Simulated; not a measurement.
# Cr2Pb4O10, r2SCAN: a self-consistent calculation at fixed positions

Program: an electronic-structure code (development build), plane waves with its own PAW datasets. The cell is strained, with displaced atoms. It was generated, and needn't be a real material.

## Input

Lengths are in Å, energies in eV and positions fractional. Keys for the starting density, mixing and convergence are left out.

```yaml
crystal:
  lattice:
    - [-0.024029, 5.597821, 0.064177]
    - [6.981164, -2.828547, -0.064437]
    - [3.057241, -0.085843, -6.346301]
  atoms:
    - { symbol: Cr, position: [0.180698, 0.35049, 0.352242] }
    - { symbol: Cr, position: [0.816358, 0.64534, 0.654915] }
    - { symbol: Pb, position: [0.529671, 0.059854, 0.72735] }
    - { symbol: Pb, position: [0.467442, 0.956961, 0.265749] }
    - { symbol: O, position: [0.404841, 0.330528, 0.206046] }
    - { symbol: O, position: [0.058134, 0.650876, 0.780939] }
    - { symbol: O, position: [0.612542, 0.678916, 0.783826] }
    - { symbol: O, position: [0.925394, 0.332224, 0.2239] }
    - { symbol: O, position: [0.282118, 0.564901, 0.371505] }
    - { symbol: O, position: [0.72237, 0.432059, 0.626578] }
    - { symbol: O, position: [0.262652, 0.998802, 0.011446] }
    - { symbol: O, position: [0.759212, 0.009123, 0.992404] }
    - { symbol: Pb, position: [0.151454, 0.283642, 0.906855] }
    - { symbol: Pb, position: [0.86218, 0.712252, 0.120678] }
    - { symbol: O, position: [0.089821, 0.158034, 0.571619] }
    - { symbol: O, position: [0.931885, 0.861945, 0.409922] }
kpoints:
  mp_grid: { grid: [4, 3, 3], shift: [0.0, 0.0, 0.0] }
magnetization:
  spin_polarized: false
scf:
  occupations: { method: fermi_dirac }
  lower_state_search: "off"
hamiltonian:
  pseudopotentials: { kind: paw }
  xc: r2scan
basis:
  ecutwfc: 500
```

## Result

- Free energy: -60133.7276 eV per cell, -3758.3580 eV per atom (its zero depends on the PAW datasets)
- Energy extrapolated to zero smearing: -60133.7276 eV per cell
- Valence electrons: 144
- k-points at the start of the run: 19
- Spin: not polarised

Electrons near each atom are the smooth valence density's integral over a sphere (radii in Å: Cr 1.40, Pb 1.40, O 0.95). The spheres may overlap, only waves up to 11 Å⁻¹ are summed, and the values aren't ionic charges.

| Atom | Electrons |
|---|---|
| Cr 1 | 17.39 |
| Cr 2 | 17.13 |
| Pb 3 | 11.90 |
| Pb 4 | 11.96 |
| O 5 | 5.65 |
| O 6 | 5.74 |
| O 7 | 5.72 |
| O 8 | 5.68 |
| O 9 | 5.83 |
| O 10 | 5.81 |
| O 11 | 5.76 |
| O 12 | 5.71 |
| Pb 13 | 11.87 |
| Pb 14 | 11.82 |
| O 15 | 5.84 |
| O 16 | 5.64 |

Long-wave Fourier components of the smooth valence density, as its integral over the cell times exp(-iG·r), in electrons:

| h k l | d, Å | Re | Im |
|---|---|---|---|
| 0 0 1 | 6.331 | -0.67 | -2.09 |
| 0 1 0 | 6.264 | -1.41 | -2.40 |
| 0 1 1 | 5.941 | 5.82 | -1.53 |
| 1 0 0 | 5.114 | 10.5 | -0.27 |
| 1 -1 0 | 5.106 | 11.2 | -2.30 |
| 1 -1 -1 | 4.429 | -14.9 | 0.29 |
| 1 0 1 | 4.326 | -18.7 | -1.67 |
| 0 1 -1 | 3.713 | 18.1 | 0.91 |
| 1 0 -1 | 3.703 | 16.2 | 0.81 |
| 1 -1 1 | 3.636 | 13.0 | -0.56 |
| 1 -2 -1 | 3.536 | 5.23 | -0.71 |
| 0 1 2 | 3.512 | 21.9 | -3.48 |
| 1 1 1 | 3.489 | 4.91 | -0.53 |
| 0 2 1 | 3.478 | 32.1 | -0.43 |

This state isn't known to be the ground state.
